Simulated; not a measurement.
# Se2Th2, HSE06: a self-consistent calculation at fixed positions

Program: an electronic-structure code (development build), plane waves with its own PAW datasets. The cell is strained, with displaced atoms. It was generated, and needn't be a real material.

## Input

Lengths are in Å, energies in eV and positions fractional. Keys for the starting density, mixing and convergence are left out.

```yaml
crystal:
  lattice:
    - [-3.039654, 5.797151, 3.003252]
    - [2.96434, -0.017739, 2.963417]
    - [2.956302, 2.86175, -0.009701]
  atoms:
    - { symbol: Se, position: [0.232287, 0.705059, 0.559026] }
    - { symbol: Se, position: [0.75653, 0.269409, 0.422986] }
    - { symbol: Th, position: [0.969356, 0.982932, 0.043348] }
    - { symbol: Th, position: [0.512215, 0.466798, 0.038641] }
kpoints:
  mp_grid: { grid: [2, 3, 3], shift: [0, 0, 0] }
magnetization:
  spin_polarized: false
scf:
  occupations: { method: fermi_dirac }
hamiltonian:
  pseudopotentials: { kind: paw }
  xc: hse06
basis:
  ecutwfc: 420
```

## Result

The hybrid ran on the mesh above. Its free energy and density were then corrected to a 3×5×5 mesh, by adding the change that a PBE run showed between the two meshes.

- Free energy: -37418.2424 eV per cell, -9354.5606 eV per atom (its zero depends on the PAW datasets)
- Valence electrons: 56
- k-points at the start of the run: 10
- Spin: not polarised

Electrons near each atom are the smooth valence density's integral over a sphere (radii in Å: Se 1.40, Th 1.40). The spheres may overlap, only waves up to 11 Å⁻¹ are summed, and the values aren't ionic charges.

| Atom | Electrons |
|---|---|
| Se 1 | 15.25 |
| Se 2 | 15.63 |
| Th 3 | 8.64 |
| Th 4 | 8.62 |

Long-wave Fourier components of the smooth valence density, as the integral over the cell of the density times exp(-iG·r), in electrons:

| h k l | d, Å | Re | Im |
|---|---|---|---|
| 1 0 0 | 6.870 | 2.09 | 2.66 |
| 0 1 0 | 3.573 | -4.73 | -0.89 |
| 0 1 1 | 3.558 | -5.37 | -1.44 |
| 1 0 1 | 3.484 | 8.46 | 1.99 |
| 2 0 0 | 3.435 | -14.1 | -0.57 |
| 1 -1 0 | 3.405 | -14.0 | 0.10 |
| 0 0 1 | 3.391 | -12.1 | -3.70 |
| 1 1 1 | 3.377 | -13.4 | -4.41 |
| 1 -1 -1 | 2.979 | 27.8 | -0.93 |
| 1 1 0 | 2.978 | 27.9 | 3.99 |
| 2 0 1 | 2.884 | 26.7 | 1.63 |
| 1 0 -1 | 2.733 | -10.3 | 1.10 |
| 2 -1 0 | 2.706 | 1.13 | 1.90 |
| 2 1 1 | 2.685 | 1.47 | 1.50 |

This state isn't known to be the ground state.
